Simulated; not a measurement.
# Os2I2O2, a composed functional: a self-consistent calculation at fixed positions

Program: an electronic-structure code (development build), plane waves with its own PAW datasets. The cell is a known structure type with other elements put in, then strained and with its atoms displaced. It was generated, and needn't be a real material.

## Input

Lengths are in Å, energies in eV and positions fractional. Keys for the starting density, mixing and convergence are left out.

```yaml
crystal:
  lattice:
    - [3.950091, 0.013316, -0.04406]
    - [0.013316, 3.966753, 0.014607]
    - [-0.084579, 0.02804, 7.858038]
  atoms:
    - { symbol: Os, position: [0.010433, 0.505451, 0.16417], spin: 2.0 }
    - { symbol: Os, position: [0.463024, 0.977693, 0.816247], spin: 2.0 }
    - { symbol: I, position: [0.034041, 0.48635, 0.638259] }
    - { symbol: I, position: [0.521719, 0.035594, 0.387225] }
    - { symbol: O, position: [0.003724, 0.011639, 0.027457] }
    - { symbol: O, position: [0.479678, 0.523475, 0.005945] }
kpoints:
  mp_grid: { grid: [5, 5, 3], shift: [0, 0, 0] }
magnetization:
  spin_polarized: true
scf:
  occupations: { method: fermi_dirac }
hamiltonian:
  pseudopotentials: { kind: paw }
  xc: { exchange: pbesol, correlation: pbesol, exx: { coeff: 0.209 } }
basis:
  ecutwfc: 420
```

## Result

- Free energy: -38583.2666 eV per cell, -6430.5444 eV per atom (its zero depends on the PAW datasets)
- Energy extrapolated to zero smearing: -38583.2659 eV per cell
- Valence electrons: 78
- k-points at the start of the run: 38
- Spin: collinear
- Total spin moment of the cell: about 0.0 μB

Electrons near each atom are the smooth valence density's integral over a sphere (radii in Å: Os 1.40, I 1.40, O 0.95). The spheres may overlap, only waves up to 11 Å⁻¹ are summed, and the values aren't ionic charges. The spin moments are the program's own, from other spheres that don't overlap.

| Atom | Electrons | Spin moment, μB |
|---|---|---|
| Os 1 | 14.01 | -2.78 |
| Os 2 | 13.98 | 2.83 |
| I 3 | 15.09 | 0.20 |
| I 4 | 15.07 | -0.08 |
| O 5 | 5.50 | 0.00 |
| O 6 | 5.49 | -0.01 |

Long-wave Fourier components of the smooth valence density, as its integral over the cell times exp(-iG·r), in electrons:

| h k l | d, Å | Re | Im |
|---|---|---|---|
| 0 0 1 | 7.856 | 2.95 | 1.35 |
| 0 1 0 | 3.967 | -0.23 | -1.47 |
| 1 0 0 | 3.949 | 0.05 | -5.01 |
| 0 0 2 | 3.928 | -2.99 | -3.59 |
| 1 0 -1 | 3.560 | -1.89 | 1.00 |
| 0 1 1 | 3.551 | -4.26 | 5.16 |
| 0 1 -1 | 3.530 | -0.31 | 2.23 |
| 1 0 1 | 3.498 | 6.97 | -4.22 |
| 1 0 -2 | 2.816 | 0.75 | 34.4 |
| 1 1 0 | 2.808 | -25.8 | 1.83 |
| 0 1 2 | 2.801 | 1.80 | 29.9 |
| 1 -1 0 | 2.789 | -26.6 | 2.81 |
| 0 1 -2 | 2.781 | 0.54 | -31.3 |
| 1 0 2 | 2.755 | -4.01 | -30.8 |

This state isn't known to be the ground state.
